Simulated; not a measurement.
# Cu2P2S2, HSE06: a self-consistent calculation at fixed positions

Program: an electronic-structure code (development build), plane waves with its own PAW datasets. The cell is a known structure type with other elements put in, at an estimated volume. It was generated, and needn't be a real material.

## Input

Lengths are in Å, energies in eV and positions fractional. Keys for the starting density, mixing and convergence are left out.

```yaml
crystal:
  lattice:
    - [0.0, 0.0, 4.616894]
    - [3.35934, 0.0, 0.0]
    - [1.67967, 5.804095, -2.308447]
  atoms:
    - { symbol: Cu, position: [0.6232, 0.8768, 0.2464], spin: 1.0 }
    - { symbol: Cu, position: [0.3768, 0.1232, 0.7536], spin: 1.0 }
    - { symbol: P, position: [0.235, 0.5, 0.0] }
    - { symbol: P, position: [0.765, 0.5, 0.0] }
    - { symbol: S, position: [0.212, 0.788, 0.424] }
    - { symbol: S, position: [0.788, 0.212, 0.576] }
kpoints:
  mp_grid: { grid: [3, 3, 2], shift: [0, 0, 0] }
magnetization:
  spin_polarized: true
scf:
  occupations: { method: fermi_dirac }
hamiltonian:
  pseudopotentials: { kind: paw }
  xc: hse06
basis:
  ecutwfc: 420
```

## Result

The hybrid ran on the mesh above. Its free energy and density were then corrected to a 4×6×3 mesh, by adding the change that a PBE run showed between the two meshes.

- Free energy: -16562.3570 eV per cell, -2760.3928 eV per atom (its zero depends on the PAW datasets)
- Valence electrons: 60
- k-points at the start of the run: 10
- Spin: collinear, with every site's spin moment under 0.01 μB

Electrons near each atom are the smooth valence density's integral over a sphere (radii in Å: Cu 1.40, P 1.39, S 1.32). The spheres may overlap, only waves up to 11 Å⁻¹ are summed, and the values aren't ionic charges.

| Atom | Electrons |
|---|---|
| Cu 1 | 18.63 |
| Cu 2 | 18.63 |
| P 3 | 4.57 |
| P 4 | 4.57 |
| S 5 | 5.15 |
| S 6 | 5.15 |

Long-wave Fourier components of the smooth valence density, as its integral over the cell times exp(-iG·r), in electrons:

| h k l | d, Å | Re | Im |
|---|---|---|---|
| 0 0 1 | 5.804 | -0.27 | 0.00 |
| 1 0 0 | 4.290 | -21.1 | 0.00 |
| 1 0 -1 | 4.290 | -21.1 | 0.00 |
| 0 1 0 | 3.227 | 18.9 | 0.00 |
| 0 1 1 | 3.227 | 18.9 | 0.00 |
| 1 0 1 | 2.966 | 16.7 | 0.00 |
| 1 0 -2 | 2.966 | 16.7 | 0.00 |
| 0 0 2 | 2.902 | -22.8 | 0.00 |
| 1 1 0 | 2.716 | -23.8 | 0.00 |
| 1 -1 -1 | 2.716 | -23.8 | 0.00 |
| 0 1 2 | 2.537 | -22.7 | 0.00 |
| 0 1 -1 | 2.537 | -22.7 | 0.00 |
| 1 1 1 | 2.460 | -3.71 | 0.00 |
| 1 1 -1 | 2.460 | -3.71 | 0.00 |

This state isn't known to be the ground state.
